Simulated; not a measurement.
# Ge2Au4Y2Bi2Co2, r2SCAN +U: a self-consistent calculation at fixed positions

Program: an electronic-structure code (development build), plane waves with its own PAW datasets. The cell is a stack of two films. It was generated, and needn't be a real material.

## Input

Lengths are in Å, energies in eV and positions fractional. Keys for the starting density, mixing and convergence are left out.

```yaml
crystal:
  lattice:
    - [7.540685, -0.033358, -0.008835]
    - [0.018812, -4.30229, -0.085402]
    - [-0.009236, 0.158318, 8.089958]
  atoms:
    - { symbol: Ge, position: [0.372992, 0.837113, 0.229059] }
    - { symbol: Ge, position: [0.875132, 0.319516, 0.367326] }
    - { symbol: Au, position: [0.79286, 0.843047, 0.224812] }
    - { symbol: Au, position: [0.296971, 0.343716, 0.374027] }
    - { symbol: "Y", position: [0.575049, 0.343605, 0.068828] }
    - { symbol: "Y", position: [0.079551, 0.325623, 0.07742] }
    - { symbol: Bi, position: [0.203391, 0.878262, 0.525668] }
    - { symbol: Bi, position: [0.707277, 0.351352, 0.68889] }
    - { symbol: Au, position: [0.452342, 0.863359, 0.853738] }
    - { symbol: Au, position: [0.95029, 0.864665, 0.848797] }
    - { symbol: Co, position: [0.716114, 0.875797, 0.529255] }
    - { symbol: Co, position: [0.202119, 0.363954, 0.691137] }
kpoints:
  mp_grid: { grid: [3, 4, 3], shift: [0.0, 0.0, 0.5] }
magnetization:
  spin_polarized: false
scf:
  occupations: { method: fermi_dirac }
  lower_state_search: "off"
hamiltonian:
  pseudopotentials: { kind: paw }
  xc: r2scan
  hubbard:
    projectors: all-electron-ortho-atomic
    sites: [{ species: Co, l: d, u: 4.02, j: 0.91 }]
basis:
  ecutwfc: 500
```

## Result

- Free energy: -104056.6307 eV per cell, -8671.3859 eV per atom (its zero depends on the PAW datasets)
- Energy extrapolated to zero smearing: -104056.4865 eV per cell
- Valence electrons: 190
- k-points at the start of the run: 19
- Spin: not polarised

Electrons near each atom are the smooth valence density's integral over a sphere (radii in Å: Ge 1.40, Au 1.40, Y 1.40, Bi 1.40, Co 1.39). The spheres may overlap, only waves up to 11 Å⁻¹ are summed, and the values aren't ionic charges.

| Atom | Electrons |
|---|---|
| Ge 1 | 13.14 |
| Ge 2 | 13.08 |
| Au 3 | 18.06 |
| Au 4 | 18.25 |
| Y 5 | 8.86 |
| Y 6 | 8.79 |
| Bi 7 | 13.11 |
| Bi 8 | 12.95 |
| Au 9 | 17.81 |
| Au 10 | 17.80 |
| Co 11 | 16.63 |
| Co 12 | 16.49 |

Eigenvalues of the Hubbard occupation matrices (for one spin):

- Co 11 3d: 0.61 0.65 0.92 0.94 0.94
- Co 12 3d: 0.61 0.78 0.85 0.91 0.95

Long-wave Fourier components of the smooth valence density, as its integral over the cell times exp(-iG·r), in electrons:

| h k l | d, Å | Re | Im |
|---|---|---|---|
| 0 0 1 | 8.085 | -18.6 | -0.03 |
| 1 0 0 | 7.540 | 1.17 | 0.50 |
| 1 0 -1 | 5.520 | -8.08 | 1.53 |
| 1 0 1 | 5.509 | -0.64 | 6.20 |
| 0 1 0 | 4.300 | 15.5 | 7.58 |
| 0 0 2 | 4.043 | -20.8 | 9.57 |
| 0 1 -1 | 3.860 | 6.86 | 8.39 |
| 2 0 0 | 3.770 | -34.1 | 17.7 |
| 1 1 0 | 3.749 | -18.3 | 5.03 |
| 0 1 1 | 3.736 | 1.84 | 13.1 |
| 1 -1 0 | 3.721 | 11.2 | 22.1 |
| 1 0 -2 | 3.566 | -6.03 | -1.35 |
| 1 0 2 | 3.560 | 6.88 | 4.77 |
| 1 1 -1 | 3.448 | 11.0 | -9.52 |

This state isn't known to be the ground state.
